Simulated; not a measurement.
# Ba3In2Br2O5, a composed functional: a self-consistent calculation at fixed positions

Program: an electronic-structure code (development build), plane waves with its own PAW datasets. The cell is a known structure type with other elements put in, at an estimated volume, with no exact symmetry. It was generated, and needn't be a real material.

## Input

Lengths are in Å, energies in eV and positions fractional. Keys for the starting density, mixing and convergence are left out.

```yaml
crystal:
  lattice:
    - [0.08490972, 4.25264211, 0.01514946]
    - [4.27597656, 0.08490972, 0.04967147]
    - [2.02951659, 2.12274489, -12.85109436]
  atoms:
    - { symbol: Ba, position: [0.520778, 0.487124, 0.001354] }
    - { symbol: Ba, position: [0.345955, 0.331756, 0.314355] }
    - { symbol: Ba, position: [0.670097, 0.674469, 0.690313] }
    - { symbol: In, position: [0.082962, 0.092468, 0.841884] }
    - { symbol: In, position: [0.91998, 0.93333, 0.154706] }
    - { symbol: Br, position: [0.19846, 0.189692, 0.590364] }
    - { symbol: Br, position: [0.793366, 0.787102, 0.410091] }
    - { symbol: O, position: [0.591658, 0.08867, 0.825814] }
    - { symbol: O, position: [0.10425, 0.583161, 0.822163] }
    - { symbol: O, position: [0.442972, 0.915478, 0.179361] }
    - { symbol: O, position: [0.911579, 0.417145, 0.180189] }
    - { symbol: O, position: [0.002524, 0.99023, 0.000659] }
kpoints:
  mp_grid: { grid: [4, 4, 2], shift: [0.0, 0.5, 0.0] }
magnetization:
  spin_polarized: false
scf:
  occupations: { method: fermi_dirac }
  lower_state_search: "off"
hamiltonian:
  pseudopotentials: { kind: paw }
  xc:
    exchange: { pbe: { weight: 1.0, kappa: 0.544, mu: 0.1805 } }
    correlation: pbe
basis:
  ecutwfc: 420
```

## Result

- Free energy: -37180.0804 eV per cell, -3098.3400 eV per atom (its zero depends on the PAW datasets)
- Energy extrapolated to zero smearing: -37180.0804 eV per cell
- Valence electrons: 100
- k-points at the start of the run: 16
- Spin: not polarised

Electrons near each atom are the smooth valence density's integral over a sphere (radii in Å: Ba 1.40, In 1.40, Br 1.40, O 0.95). The spheres may overlap, only waves up to 11 Å⁻¹ are summed, and the values aren't ionic charges.

| Atom | Electrons |
|---|---|
| Ba 1 | 7.32 |
| Ba 2 | 7.40 |
| Ba 3 | 7.41 |
| In 4 | 11.75 |
| In 5 | 11.84 |
| Br 6 | 6.12 |
| Br 7 | 6.13 |
| O 8 | 5.63 |
| O 9 | 5.63 |
| O 10 | 5.64 |
| O 11 | 5.62 |
| O 12 | 5.70 |

Long-wave Fourier components of the smooth valence density, as its integral over the cell times exp(-iG·r), in electrons:

| h k l | d, Å | Re | Im |
|---|---|---|---|
| 0 0 1 | 12.881 | 21.2 | 0.02 |
| 0 0 2 | 6.440 | -15.4 | 0.28 |
| 0 0 3 | 4.294 | -17.1 | -0.53 |
| 0 1 0 | 4.231 | 13.7 | -1.26 |
| 0 1 1 | 4.199 | 12.0 | -1.05 |
| 1 0 0 | 4.198 | 12.4 | 1.45 |
| 1 0 1 | 4.189 | 13.3 | 1.69 |
| 0 1 -1 | 3.861 | 5.34 | -0.78 |
| 1 0 -1 | 3.819 | 3.59 | 0.04 |
| 1 0 2 | 3.799 | 6.98 | -0.50 |
| 0 1 2 | 3.790 | 6.05 | -1.00 |
| 0 1 -2 | 3.327 | -7.26 | 1.71 |
| 1 0 -2 | 3.289 | -7.52 | 0.72 |
| 1 0 3 | 3.268 | -5.69 | -0.36 |

This state isn't known to be the ground state.
